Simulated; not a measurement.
# I6Si2, r2SCAN: a self-consistent calculation at fixed positions

Program: an electronic-structure code (development build), plane waves with its own PAW datasets. The cell is a known structure type with other elements put in, then strained and with its atoms displaced. It was generated, and needn't be a real material.

## Input

Lengths are in Å, energies in eV and positions fractional. Keys for the starting density, mixing and convergence are left out.

```yaml
crystal:
  lattice:
    - [3.75236, 6.082929, -0.078035]
    - [3.713367, -6.060319, 0.090245]
    - [2.666347, 0.112854, -7.849129]
  atoms:
    - { symbol: I, position: [0.743657, 0.733445, 0.734798] }
    - { symbol: I, position: [0.26701, 0.258473, 0.25487] }
    - { symbol: I, position: [0.418276, 0.108812, 0.760695] }
    - { symbol: I, position: [0.882488, 0.553335, 0.232268] }
    - { symbol: I, position: [0.579906, 0.901927, 0.218509] }
    - { symbol: I, position: [0.087158, 0.407276, 0.769966] }
    - { symbol: Si, position: [0.452575, 0.451768, 0.65975] }
    - { symbol: Si, position: [0.53483, 0.531886, 0.340747] }
kpoints:
  mp_grid: { grid: [3, 3, 3], shift: [0.5, 0.5, 0.0] }
magnetization:
  spin_polarized: false
scf:
  occupations: { method: cold, width: 0.1275 }
  lower_state_search: "off"
hamiltonian:
  pseudopotentials: { kind: paw }
  xc: r2scan
basis:
  ecutwfc: 500
```

## Result

- Free energy: -46449.2875 eV per cell, -5806.1609 eV per atom (its zero depends on the PAW datasets)
- Energy extrapolated to zero smearing: -46449.2875 eV per cell
- Valence electrons: 110
- k-points at the start of the run: 14
- Spin: not polarised

Electrons near each atom are the smooth valence density's integral over a sphere (radii in Å: I 1.40, Si 1.40). The spheres may overlap, only waves up to 11 Å⁻¹ are summed, and the values aren't ionic charges.

| Atom | Electrons |
|---|---|
| I 1 | 15.13 |
| I 2 | 15.17 |
| I 3 | 15.17 |
| I 4 | 15.15 |
| I 5 | 15.09 |
| I 6 | 15.12 |
| Si 7 | 3.55 |
| Si 8 | 3.50 |

Long-wave Fourier components of the smooth valence density, as its integral over the cell times exp(-iG·r), in electrons:

| h k l | d, Å | Re | Im |
|---|---|---|---|
| 0 0 1 | 7.851 | 2.29 | 0.15 |
| 0 1 0 | 6.119 | -10.5 | -4.36 |
| 1 0 0 | 6.104 | -9.82 | 1.98 |
| 1 -1 0 | 6.070 | 9.82 | -1.85 |
| 1 0 1 | 5.683 | 5.72 | 2.71 |
| 0 1 1 | 5.592 | 5.24 | 0.29 |
| 1 -1 1 | 4.867 | -6.40 | 3.46 |
| 1 -1 -1 | 4.740 | -7.56 | 0.37 |
| 0 1 -1 | 4.308 | 0.28 | -0.62 |
| 1 0 -1 | 4.258 | -1.37 | -2.06 |
| 0 0 2 | 3.926 | -72.7 | -4.31 |
| 1 0 2 | 3.848 | 13.3 | 2.12 |
| 0 1 2 | 3.788 | 14.2 | 1.65 |
| 1 1 1 | 3.698 | -11.1 | -1.90 |

This state isn't known to be the ground state.
